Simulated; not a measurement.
# Eu2As2Ag2, r2SCAN with spin-orbit coupling: a self-consistent calculation at fixed positions

Program: an electronic-structure code (development build), plane waves with its own PAW datasets. The cell matches entry 7209306 of the Crystallography Open Database, at 1.004 times its volume per atom.

## Input

Lengths are in Å, energies in eV and positions fractional. Keys for the starting density, mixing and convergence are left out.

```yaml
crystal:
  lattice:
    - [2.2613, 3.916685, 0.0]
    - [-2.2613, 3.916685, 0.0]
    - [0.0, 0.0, 8.118847]
  atoms:
    - { symbol: Eu, position: [0.0, 0.0, 0.0], spin: 7, spin_axis: [-0.52545, 0.70922, -0.47] }
    - { symbol: Eu, position: [0.0, 0.0, 0.5], spin: 7, spin_axis: [-0.52545, 0.70922, -0.47] }
    - { symbol: As, position: [0.3333, 0.3334, 0.25] }
    - { symbol: As, position: [0.6666, 0.6667, 0.75] }
    - { symbol: Ag, position: [0.3333, 0.3334, 0.75] }
    - { symbol: Ag, position: [0.6666, 0.6667, 0.25] }
kpoints:
  mp_grid: { grid: [5, 5, 3], shift: [0.0, 0.0, 0.0] }
magnetization:
  noncollinear: true
  spin_orbit: true
scf:
  occupations: { method: fermi_dirac }
hamiltonian:
  pseudopotentials: { kind: paw_fr }
  xc: r2scan
basis:
  ecutwfc: 500
```

## Result

- Free energy: -42445.3048 eV per cell, -7074.2175 eV per atom (its zero depends on the PAW datasets)
- Energy extrapolated to zero smearing: -42445.2530 eV per cell
- Valence electrons: 102
- k-points at the start of the run: 75
- Spin: spinor wavefunctions
- Total spin moment of the cell: about (-7.3, 9.9, -6.5) μB

Electrons near each atom are the smooth valence density's integral over a sphere (radii in Å: Eu 1.40, As 1.40, Ag 1.40). The spheres may overlap, only waves up to 11 Å⁻¹ are summed, and the values aren't ionic charges. The spin moments are the program's own, under a smooth weight round each atom that overlaps its neighbours', so an atom can show some of a neighbour's spin and they needn't add up to the total.

| Atom | Electrons | Spin moment (x, y, z), μB |
|---|---|---|
| Eu 1 | 14.77 | -3.40, 4.58, -3.04 |
| Eu 2 | 14.77 | -3.40, 4.58, -3.04 |
| As 3 | 14.18 | 0.02, -0.03, 0.02 |
| As 4 | 14.18 | 0.02, -0.03, 0.02 |
| Ag 5 | 18.20 | 0.00, 0.00, 0.00 |
| Ag 6 | 18.20 | 0.00, 0.00, 0.00 |

Long-wave Fourier components of the smooth valence density, as its integral over the cell times exp(-iG·r), in electrons:

| h k l | d, Å | Re | Im |
|---|---|---|---|
| 0 0 2 | 4.059 | -29.8 | 0.00 |
| 0 1 0 | 3.917 | -2.96 | 0.01 |
| 1 0 0 | 3.917 | -2.96 | -0.01 |
| 1 1 0 | 3.917 | -2.95 | 0.00 |
| 0 1 1 | 3.528 | 4.93 | 0.00 |
| 0 1 -1 | 3.528 | -4.93 | 0.00 |
| 1 0 1 | 3.528 | 4.93 | 0.00 |
| 1 0 -1 | 3.528 | -4.93 | 0.00 |
| 1 1 1 | 3.528 | -4.93 | 0.00 |
| 1 1 -1 | 3.528 | 4.93 | 0.00 |
| 0 1 2 | 2.819 | 40.1 | -0.01 |
| 0 1 -2 | 2.819 | 40.1 | -0.01 |
| 1 0 2 | 2.819 | 40.1 | 0.01 |
| 1 0 -2 | 2.819 | 40.1 | 0.01 |

This state isn't known to be the ground state.
